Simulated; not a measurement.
# Ni2, PBE: a self-consistent calculation at fixed positions

Program: an electronic-structure code (development build), plane waves with its own PAW datasets. The cell is a known structure type with other elements put in, at an estimated volume. It was generated, and needn't be a real material.

## Input

Lengths are in Å, energies in eV and positions fractional. Keys for the starting density, mixing and convergence are left out.

```yaml
crystal:
  lattice:
    - [2.6014713, -0.06000215, 0.0770334]
    - [-1.36788498, 2.12668553, 0.08770558]
    - [-0.11277094, 0.01071498, 3.90655899]
  atoms:
    - { symbol: Ni, position: [0.317396661, 0.623990845, 0.244484922], spin: 1.58, spin_axis: [0.88353, -0.13369, 0.44888] }
    - { symbol: Ni, position: [0.655361413, 0.294951327, 0.779535066], spin: 1.58, spin_axis: [-0.04257, 0.13464, -0.98998] }
kpoints:
  mp_grid: { grid: [8, 8, 5], shift: [0.5, 0.5, 0.0] }
magnetization:
  noncollinear: true
  spin_orbit: false
scf:
  occupations: { method: fermi_dirac }
hamiltonian:
  pseudopotentials: { kind: paw }
  xc: pbe
basis:
  ecutwfc: 420
```

## Result

The moments were held by a constraint that the input above leaves out: spin_locking {"lock_directions": true}.

- Free energy: -11679.1510 eV per cell, -5839.5755 eV per atom (its zero depends on the PAW datasets)
- Energy extrapolated to zero smearing: -11679.0615 eV per cell
- Valence electrons: 36
- k-points at the start of the run: 160
- Spin: spinor wavefunctions, with every site's spin moment under 0.01 μB

Electrons near each atom are the smooth valence density's integral over a sphere (radii in Å: Ni 1.38). The spheres may overlap, only waves up to 11 Å⁻¹ are summed, and the values aren't ionic charges.

| Atom | Electrons |
|---|---|
| Ni 1 | 18.07 |
| Ni 2 | 18.07 |

Long-wave Fourier components of the smooth valence density, as its integral over the cell times exp(-iG·r), in electrons:

| h k l | d, Å | Re | Im |
|---|---|---|---|
| 0 0 1 | 3.900 | 3.32 | -0.25 |
| 1 -1 0 | 2.264 | -11.4 | 1.94 |
| 1 0 0 | 2.158 | -10.8 | -0.92 |
| 0 1 0 | 2.094 | -10.7 | -2.79 |
| 1 -1 -1 | 1.984 | -18.9 | 1.77 |
| 0 0 2 | 1.950 | -19.7 | 3.00 |
| 1 -1 1 | 1.932 | 15.8 | -3.95 |
| 1 0 1 | 1.918 | -18.6 | -0.19 |
| 0 1 1 | 1.896 | 15.6 | 2.83 |
| 1 0 -1 | 1.860 | 15.7 | 2.56 |
| 0 1 -1 | 1.798 | -16.4 | -5.61 |
| 1 -1 -2 | 1.500 | 4.68 | -0.08 |
| 0 1 2 | 1.475 | 10.5 | 1.09 |
| 1 0 2 | 1.474 | 4.35 | -0.28 |
